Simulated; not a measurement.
# I8N4O4, a composed functional: a self-consistent calculation at fixed positions

Program: an electronic-structure code (development build), plane waves with its own PAW datasets. The cell is a known structure type with other elements put in, at an estimated volume. It was generated, and needn't be a real material.

## Input

Lengths are in Å, energies in eV and positions fractional. Keys for the starting density, mixing and convergence are left out.

```yaml
crystal:
  lattice:
    - [0.0, 5.923403, 5.923403]
    - [5.923403, 0.0, 5.923403]
    - [5.923403, 5.923403, 0.0]
  atoms:
    - { symbol: I, position: [0.23899, 0.23899, 0.23899] }
    - { symbol: I, position: [0.21697, 0.76101, 0.76101] }
    - { symbol: I, position: [0.23899, 0.23899, 0.78303] }
    - { symbol: I, position: [0.76101, 0.21697, 0.76101] }
    - { symbol: I, position: [0.78303, 0.23899, 0.23899] }
    - { symbol: I, position: [0.76101, 0.76101, 0.76101] }
    - { symbol: I, position: [0.23899, 0.78303, 0.23899] }
    - { symbol: I, position: [0.76101, 0.76101, 0.21697] }
    - { symbol: "N", position: [0.0, 0.0, 0.0] }
    - { symbol: "N", position: [0.5, 0.0, 0.0] }
    - { symbol: "N", position: [0.0, 0.0, 0.5] }
    - { symbol: "N", position: [0.0, 0.5, 0.0] }
    - { symbol: O, position: [0.5, 0.5, 0.5] }
    - { symbol: O, position: [0.0, 0.5, 0.5] }
    - { symbol: O, position: [0.5, 0.5, 0.0] }
    - { symbol: O, position: [0.5, 0.0, 0.5] }
kpoints:
  mp_grid: { grid: [3, 3, 3], shift: [0.0, 0.0, 0.0] }
magnetization:
  spin_polarized: false
scf:
  occupations: { method: fermi_dirac, width: 0.0194 }
  lower_state_search: "off"
hamiltonian:
  pseudopotentials: { kind: paw }
  xc: { exchange: r2scan, correlation: pbe }
basis:
  ecutwfc: 500
```

## Result

- Free energy: -63988.7904 eV per cell, -3999.2994 eV per atom (its zero depends on the PAW datasets)
- Energy extrapolated to zero smearing: -63988.7870 eV per cell
- Valence electrons: 180
- k-points at the start of the run: 4
- Spin: not polarised

Electrons near each atom are the smooth valence density's integral over a sphere (radii in Å: I 1.40, N 1.02, O 0.95). The spheres may overlap, only waves up to 11 Å⁻¹ are summed, and the values aren't ionic charges.

| Atom | Electrons |
|---|---|
| I 1 | 14.73 |
| I 2 | 14.73 |
| I 3 | 14.73 |
| I 4 | 14.73 |
| I 5 | 14.73 |
| I 6 | 14.73 |
| I 7 | 14.73 |
| I 8 | 14.73 |
| N 9 | 4.14 |
| N 10 | 4.14 |
| N 11 | 4.14 |
| N 12 | 4.14 |
| O 13 | 5.22 |
| O 14 | 5.22 |
| O 15 | 5.22 |
| O 16 | 5.22 |

Long-wave Fourier components of the smooth valence density, as its integral over the cell times exp(-iG·r), in electrons:

| h k l | d, Å | Re | Im |
|---|---|---|---|
| 0 1 0 | 6.840 | 10.1 | 0.00 |
| 1 0 0 | 6.840 | 10.1 | 0.00 |
| 0 0 1 | 6.840 | 10.1 | 0.00 |
| 1 1 1 | 6.840 | -10.1 | 0.00 |
| 0 1 -1 | 4.189 | 1.96 | 0.00 |
| 1 0 -1 | 4.189 | 1.96 | 0.00 |
| 1 1 2 | 4.189 | -1.96 | 0.00 |
| 1 2 1 | 4.189 | -1.96 | 0.00 |
| 1 -1 0 | 4.189 | 1.96 | 0.00 |
| 2 1 1 | 4.189 | -1.96 | 0.00 |
| 0 2 1 | 3.572 | -5.63 | 0.00 |
| 1 1 -1 | 3.572 | 5.63 | 0.00 |
| 1 2 0 | 3.572 | -5.63 | 0.00 |
| 2 0 1 | 3.572 | -5.63 | 0.00 |

This state isn't known to be the ground state.
